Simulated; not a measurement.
# CrBr3Rb, PBE +U: a self-consistent calculation at fixed positions

Program: an electronic-structure code (development build), plane waves with its own PAW datasets. The cell is a known structure type with other elements put in, at an estimated volume. It was generated, and needn't be a real material.

## Input

Lengths are in Å, energies in eV and positions fractional. Keys for the starting density, mixing and convergence are left out.

```yaml
crystal:
  lattice:
    - [5.49280928, 0.0, 0.0]
    - [0.0, 5.49280928, 0.0]
    - [0.0, 0.0, 5.49280928]
  atoms:
    - { symbol: Cr, position: [0.0, 0.0, 0.0], spin: 4.0 }
    - { symbol: Br, position: [0.5, 0.0, 0.0] }
    - { symbol: Br, position: [0.0, 0.5, 0.0] }
    - { symbol: Br, position: [0.0, 0.0, 0.5] }
    - { symbol: Rb, position: [0.5, 0.5, 0.5] }
kpoints:
  mp_grid: { grid: [4, 4, 4], shift: [0.5, 0.5, 0.5] }
magnetization:
  spin_polarized: true
scf:
  occupations: { method: gaussian, width: 0.0592 }
hamiltonian:
  pseudopotentials: { kind: paw }
  xc: pbe
  hubbard:
    projectors: all-electron-ortho-atomic
    sites: [{ species: Cr, l: d, u_eff: 5.2 }]
basis:
  ecutwfc: 420
```

## Result

- Free energy: -14998.2155 eV per cell, -2999.6431 eV per atom (its zero depends on the PAW datasets)
- Energy extrapolated to zero smearing: -14998.2136 eV per cell
- Valence electrons: 44
- k-points at the start of the run: 32 (the crystal's symmetry wasn't imposed)
- Spin: collinear
- Total spin moment of the cell: about 4.0 μB

Electrons near each atom are the smooth valence density's integral over a sphere (radii in Å: Cr 1.40, Br 1.40, Rb 1.40). The spheres may overlap, only waves up to 11 Å⁻¹ are summed, and the values aren't ionic charges. The spin moments are the program's own, from other spheres that don't overlap.

| Atom | Electrons | Spin moment, μB |
|---|---|---|
| Cr 1 | 12.72 | 3.85 |
| Br 2 | 6.09 | -0.08 |
| Br 3 | 6.09 | -0.08 |
| Br 4 | 6.09 | -0.07 |
| Rb 5 | 7.42 | 0.00 |

Eigenvalues of the Hubbard occupation matrices (spin up; spin down):

- Cr 1 3d: 0.48 0.91 0.99 0.99 0.99; 0.02 0.02 0.02 0.07 0.08

Long-wave Fourier components of the smooth valence density, as its integral over the cell times exp(-iG·r), in electrons:

| h k l | d, Å | Re | Im |
|---|---|---|---|
| 0 0 1 | 5.493 | 10.6 | 0.00 |
| 0 1 0 | 5.493 | 10.7 | 0.00 |
| 1 0 0 | 5.493 | 10.7 | 0.00 |
| 0 1 1 | 3.884 | 11.8 | 0.00 |
| 0 1 -1 | 3.884 | 11.8 | 0.00 |
| 1 0 1 | 3.884 | 11.8 | 0.00 |
| 1 0 -1 | 3.884 | 11.8 | 0.00 |
| 1 1 0 | 3.884 | 11.8 | 0.00 |
| 1 -1 0 | 3.884 | 11.8 | 0.00 |
| 1 1 1 | 3.171 | -4.32 | 0.00 |
| 1 1 -1 | 3.171 | -4.32 | 0.00 |
| 1 -1 1 | 3.171 | -4.32 | 0.00 |
| 1 -1 -1 | 3.171 | -4.32 | 0.00 |
| 0 0 2 | 2.746 | 19.6 | 0.00 |

This state isn't known to be the ground state.
